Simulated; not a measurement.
# Te4W2Ag2, PBE: a self-consistent calculation at fixed positions

Program: an electronic-structure code (development build), plane waves with its own PAW datasets. The cell is a known structure type with other elements put in, then strained and with its atoms displaced. It was generated, and needn't be a real material.

## Input

Lengths are in Å, energies in eV and positions fractional. Keys for the starting density, mixing and convergence are left out.

```yaml
crystal:
  lattice:
    - [0.001905, 6.101907, -0.011554]
    - [6.074962, 0.001905, 0.005856]
    - [3.032693, 3.063233, -5.960543]
  atoms:
    - { symbol: Te, position: [0.33939, 0.275387, 0.784561] }
    - { symbol: Te, position: [0.616309, 0.147922, 0.199647] }
    - { symbol: Te, position: [0.845516, 0.834621, 0.808306] }
    - { symbol: Te, position: [0.114096, 0.602275, 0.247028] }
    - { symbol: W, position: [0.474676, 0.547475, 0.017088] }
    - { symbol: W, position: [0.239347, 0.711119, 0.474087] }
    - { symbol: Ag, position: [0.01069, 0.014516, 0.051452] }
    - { symbol: Ag, position: [0.708334, 0.223295, 0.480739] }
kpoints:
  mp_grid: { grid: [4, 4, 3], shift: [0.5, 0.0, 0.5] }
magnetization:
  spin_polarized: false
scf:
  occupations: { method: fermi_dirac }
  lower_state_search: "off"
hamiltonian:
  pseudopotentials: { kind: paw }
  xc: pbe
basis:
  ecutwfc: 420
```

## Result

- Free energy: -63859.3741 eV per cell, -7982.4218 eV per atom (its zero depends on the PAW datasets)
- Energy extrapolated to zero smearing: -63859.2362 eV per cell
- Valence electrons: 130
- k-points at the start of the run: 24
- Spin: not polarised

Electrons near each atom are the smooth valence density's integral over a sphere (radii in Å: Te 1.40, W 1.40, Ag 1.40). The spheres may overlap, only waves up to 11 Å⁻¹ are summed, and the values aren't ionic charges.

| Atom | Electrons |
|---|---|
| Te 1 | 14.56 |
| Te 2 | 14.35 |
| Te 3 | 14.34 |
| Te 4 | 14.75 |
| W 5 | 12.84 |
| W 6 | 12.24 |
| Ag 7 | 18.73 |
| Ag 8 | 18.19 |

Long-wave Fourier components of the smooth valence density, as its integral over the cell times exp(-iG·r), in electrons:

| h k l | d, Å | Re | Im |
|---|---|---|---|
| 0 0 1 | 5.958 | 11.7 | -11.1 |
| 1 0 1 | 5.439 | 6.33 | -7.63 |
| 1 0 0 | 5.423 | 2.29 | 1.73 |
| 0 1 0 | 5.416 | 7.58 | -7.94 |
| 0 1 1 | 5.408 | 8.70 | 8.75 |
| 1 1 1 | 4.306 | 3.07 | -24.8 |
| 1 -1 0 | 4.304 | -1.41 | -1.88 |
| 1 -1 1 | 3.495 | 49.4 | 39.7 |
| 1 1 2 | 3.492 | 44.5 | -38.3 |
| 1 1 0 | 3.488 | 29.2 | 42.3 |
| 1 -1 -1 | 3.482 | 41.0 | -35.3 |
| 1 0 2 | 3.334 | -0.47 | 4.64 |
| 0 1 -1 | 3.327 | 8.32 | 2.93 |
| 1 0 -1 | 3.323 | 6.25 | -0.60 |

This state isn't known to be the ground state.
